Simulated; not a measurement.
# La2BrP, r2SCAN: a self-consistent calculation at fixed positions

Program: an electronic-structure code (development build), plane waves with its own PAW datasets. The cell is a known structure type with other elements put in, then strained and with its atoms displaced. It was generated, and needn't be a real material.

## Input

Lengths are in Å, energies in eV and positions fractional. Keys for the starting density, mixing and convergence are left out.

```yaml
crystal:
  lattice:
    - [2.233959, 3.886275, -0.003792]
    - [-2.228202, 3.882951, 0.009282]
    - [-0.023684, -2.584465, 7.448927]
  atoms:
    - { symbol: La, position: [0.199998, 0.332093, 0.72909] }
    - { symbol: La, position: [0.844029, 0.692769, 0.261241] }
    - { symbol: Br, position: [0.023826, 0.990663, 0.006432] }
    - { symbol: P, position: [0.511614, 0.418589, 0.520597] }
kpoints:
  mp_grid: { grid: [5, 5, 3], shift: [0.0, 0.5, 0.5] }
magnetization:
  spin_polarized: true
scf:
  occupations: { method: fermi_dirac }
hamiltonian:
  pseudopotentials: { kind: paw }
  xc: r2scan
basis:
  ecutwfc: 500
```

## Result

- Free energy: -16087.2832 eV per cell, -4021.8208 eV per atom (its zero depends on the PAW datasets)
- Energy extrapolated to zero smearing: -16087.2349 eV per cell
- Valence electrons: 34
- k-points at the start of the run: 38
- Spin: collinear, with every site's spin moment under 0.01 μB

Electrons near each atom are the smooth valence density's integral over a sphere (radii in Å: La 1.40, Br 1.40, P 1.39). The spheres may overlap, only waves up to 11 Å⁻¹ are summed, and the values aren't ionic charges.

| Atom | Electrons |
|---|---|
| La 1 | 8.23 |
| La 2 | 8.15 |
| Br 3 | 6.17 |
| P 4 | 4.54 |

Long-wave Fourier components of the smooth valence density, as its integral over the cell times exp(-iG·r), in electrons:

| h k l | d, Å | Re | Im |
|---|---|---|---|
| 0 0 1 | 7.451 | -0.23 | 0.26 |
| 1 1 -1 | 3.826 | 2.60 | -1.98 |
| 0 1 0 | 3.814 | -3.24 | -0.82 |
| 1 0 0 | 3.812 | 6.02 | -1.11 |
| 0 0 2 | 3.725 | -4.04 | -1.71 |
| 1 1 0 | 3.671 | -4.13 | 3.12 |
| 1 0 -1 | 3.663 | -3.31 | 1.41 |
| 0 1 -1 | 3.648 | -3.07 | 2.98 |
| 0 1 1 | 3.188 | 13.4 | 0.43 |
| 1 1 -2 | 3.188 | 13.0 | -1.03 |
| 1 0 1 | 3.176 | 12.5 | -1.77 |
| 1 1 1 | 2.934 | 1.95 | -1.06 |
| 1 0 -2 | 2.933 | -0.81 | -0.18 |
| 0 1 -2 | 2.916 | 6.03 | -1.41 |

This state isn't known to be the ground state.
